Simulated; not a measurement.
# Ba4O12Mn4, PBEsol: a self-consistent calculation at fixed positions

Program: an electronic-structure code (development build), plane waves with its own PAW datasets. The cell is strained, with displaced atoms. It was generated, and needn't be a real material.

## Input

Lengths are in Å, energies in eV and positions fractional. Keys for the starting density, mixing and convergence are left out.

```yaml
crystal:
  lattice:
    - [5.821811, 0.11365, 0.073778]
    - [-2.750209, 5.005155, 5.01477]
    - [2.874753, -4.926406, 5.007748]
  atoms:
    - { symbol: Ba, position: [0.306014, 0.695429, 0.040984] }
    - { symbol: Ba, position: [0.333503, 0.213068, 0.526577] }
    - { symbol: Ba, position: [0.642594, 0.778699, 0.45592] }
    - { symbol: Ba, position: [0.662712, 0.299004, 0.974332] }
    - { symbol: O, position: [0.14925, 0.775315, 0.475311] }
    - { symbol: O, position: [0.173911, 0.281694, 0.967226] }
    - { symbol: O, position: [0.878204, 0.463456, 0.29204] }
    - { symbol: O, position: [0.858264, 0.947073, 0.766795] }
    - { symbol: O, position: [0.688852, 0.074427, 0.205905] }
    - { symbol: O, position: [0.658374, 0.529631, 0.721547] }
    - { symbol: O, position: [0.81734, 0.698456, 0.034835] }
    - { symbol: O, position: [0.837707, 0.205674, 0.533815] }
    - { symbol: O, position: [0.157033, 0.0475, 0.206265] }
    - { symbol: O, position: [0.176315, 0.555602, 0.675013] }
    - { symbol: O, position: [0.346596, 0.463956, 0.288236] }
    - { symbol: O, position: [0.31542, 0.935291, 0.783297] }
    - { symbol: Mn, position: [0.985351, 0.009016, 0.997956] }
    - { symbol: Mn, position: [0.988697, 0.487209, 0.500812] }
    - { symbol: Mn, position: [0.99288, 0.269733, 0.255653] }
    - { symbol: Mn, position: [0.98236, 0.758455, 0.750189] }
kpoints:
  mp_grid: { grid: [4, 3, 3], shift: [0.0, 0.0, 0.5] }
magnetization:
  spin_polarized: false
scf:
  occupations: { method: fermi_dirac }
  lower_state_search: "off"
hamiltonian:
  pseudopotentials: { kind: paw }
  xc: pbesol
basis:
  ecutwfc: 420
```

## Result

- Free energy: -45663.8262 eV per cell, -2283.1913 eV per atom (its zero depends on the PAW datasets)
- Energy extrapolated to zero smearing: -45663.5098 eV per cell
- Valence electrons: 172
- k-points at the start of the run: 19
- Spin: not polarised

Electrons near each atom are the smooth valence density's integral over a sphere (radii in Å: Ba 1.40, O 0.95, Mn 1.40). The spheres may overlap, only waves up to 11 Å⁻¹ are summed, and the values aren't ionic charges.

| Atom | Electrons |
|---|---|
| Ba 1 | 7.33 |
| Ba 2 | 7.33 |
| Ba 3 | 7.33 |
| Ba 4 | 7.34 |
| O 5 | 5.55 |
| O 6 | 5.53 |
| O 7 | 5.69 |
| O 8 | 5.58 |
| O 9 | 5.55 |
| O 10 | 5.49 |
| O 11 | 5.50 |
| O 12 | 5.52 |
| O 13 | 5.49 |
| O 14 | 5.56 |
| O 15 | 5.51 |
| O 16 | 5.49 |
| Mn 17 | 14.77 |
| Mn 18 | 15.29 |
| Mn 19 | 15.50 |
| Mn 20 | 15.42 |

Long-wave Fourier components of the smooth valence density, as its integral over the cell times exp(-iG·r), in electrons:

| h k l | d, Å | Re | Im |
|---|---|---|---|
| 0 1 0 | 7.146 | -4.17 | -1.53 |
| 0 0 1 | 7.038 | -2.05 | -1.17 |
| 1 0 0 | 5.120 | 51.5 | 1.98 |
| 1 0 1 | 5.085 | -1.21 | 1.15 |
| 0 1 -1 | 5.019 | 52.9 | -4.18 |
| 0 1 1 | 5.010 | -4.66 | 2.96 |
| 1 -1 0 | 4.978 | 0.28 | 1.50 |
| 1 -1 1 | 4.950 | 52.7 | 3.75 |
| 1 1 0 | 3.649 | 2.68 | -0.39 |
| 1 1 1 | 3.635 | 0.63 | 3.41 |
| 1 0 -1 | 3.581 | -0.90 | 1.72 |
| 0 2 0 | 3.573 | -1.15 | 0.95 |
| 1 0 2 | 3.545 | -0.79 | -1.81 |
| 1 -1 -1 | 3.529 | 0.77 | -6.40 |

This state isn't known to be the ground state.
